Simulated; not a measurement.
# Sr2MoMgO6, PBE: a self-consistent calculation at fixed positions

Program: an electronic-structure code (development build), plane waves with its own PAW datasets. The cell is disordered. It was generated, and needn't be a real material.

## Input

Lengths are in Å, energies in eV and positions fractional. Keys for the starting density, mixing and convergence are left out.

```yaml
crystal:
  lattice:
    - [5.245632, -0.695416, -0.408194]
    - [0.587778, 5.185599, 0.470925]
    - [-0.612293, 0.318769, 4.985755]
  atoms:
    - { symbol: Sr, position: [0.600985, 0.010422, 0.033253] }
    - { symbol: Sr, position: [0.993562, 0.520364, 0.083803] }
    - { symbol: Mo, position: [0.887974, 0.162627, 0.578371] }
    - { symbol: Mg, position: [0.311981, 0.965084, 0.474948] }
    - { symbol: O, position: [0.559646, 0.374809, 0.29105] }
    - { symbol: O, position: [0.398706, 0.578717, 0.425223] }
    - { symbol: O, position: [0.253035, 0.327242, 0.800585] }
    - { symbol: O, position: [0.695469, 0.763543, 0.504399] }
    - { symbol: O, position: [0.126854, 0.983203, 0.021527] }
    - { symbol: O, position: [0.489517, 0.543624, 0.882509] }
kpoints:
  mp_grid: { grid: [4, 4, 4], shift: [0.0, 0.0, 0.5] }
magnetization:
  spin_polarized: false
scf:
  occupations: { method: fermi_dirac }
  lower_state_search: "off"
hamiltonian:
  pseudopotentials: { kind: paw }
  xc: pbe
basis:
  ecutwfc: 420
```

## Result

- Free energy: -17361.9969 eV per cell, -1736.1997 eV per atom (its zero depends on the PAW datasets)
- Energy extrapolated to zero smearing: -17361.8588 eV per cell
- Valence electrons: 80
- k-points at the start of the run: 32
- Spin: not polarised

Electrons near each atom are the smooth valence density's integral over a sphere (radii in Å: Sr 1.40, Mo 1.40, Mg 1.40, O 0.95). The spheres may overlap, only waves up to 11 Å⁻¹ are summed, and the values aren't ionic charges.

| Atom | Electrons |
|---|---|
| Sr 1 | 8.24 |
| Sr 2 | 8.13 |
| Mo 3 | 12.50 |
| Mg 4 | 9.04 |
| O 5 | 5.49 |
| O 6 | 5.47 |
| O 7 | 5.49 |
| O 8 | 5.47 |
| O 9 | 5.56 |
| O 10 | 5.43 |

Long-wave Fourier components of the smooth valence density, as its integral over the cell times exp(-iG·r), in electrons:

| h k l | d, Å | Re | Im |
|---|---|---|---|
| 1 0 0 | 5.195 | -6.16 | -1.88 |
| 0 1 0 | 5.190 | 3.87 | -5.80 |
| 0 0 1 | 4.881 | -5.28 | -0.73 |
| 1 0 -1 | 3.984 | 1.63 | -6.83 |
| 0 1 1 | 3.824 | -0.86 | 1.72 |
| 1 1 0 | 3.676 | 6.34 | -6.66 |
| 1 -1 0 | 3.667 | 4.34 | 6.84 |
| 1 -1 -1 | 3.341 | 7.90 | -13.5 |
| 0 1 -1 | 3.337 | -10.4 | -2.28 |
| 1 0 1 | 3.244 | 4.57 | 1.34 |
| 1 1 -1 | 3.006 | -8.99 | 10.0 |
| 1 1 1 | 2.872 | -6.42 | 8.57 |
| 1 -1 1 | 2.644 | -9.97 | 1.57 |
| 2 0 0 | 2.597 | 2.00 | 2.85 |

This state isn't known to be the ground state.
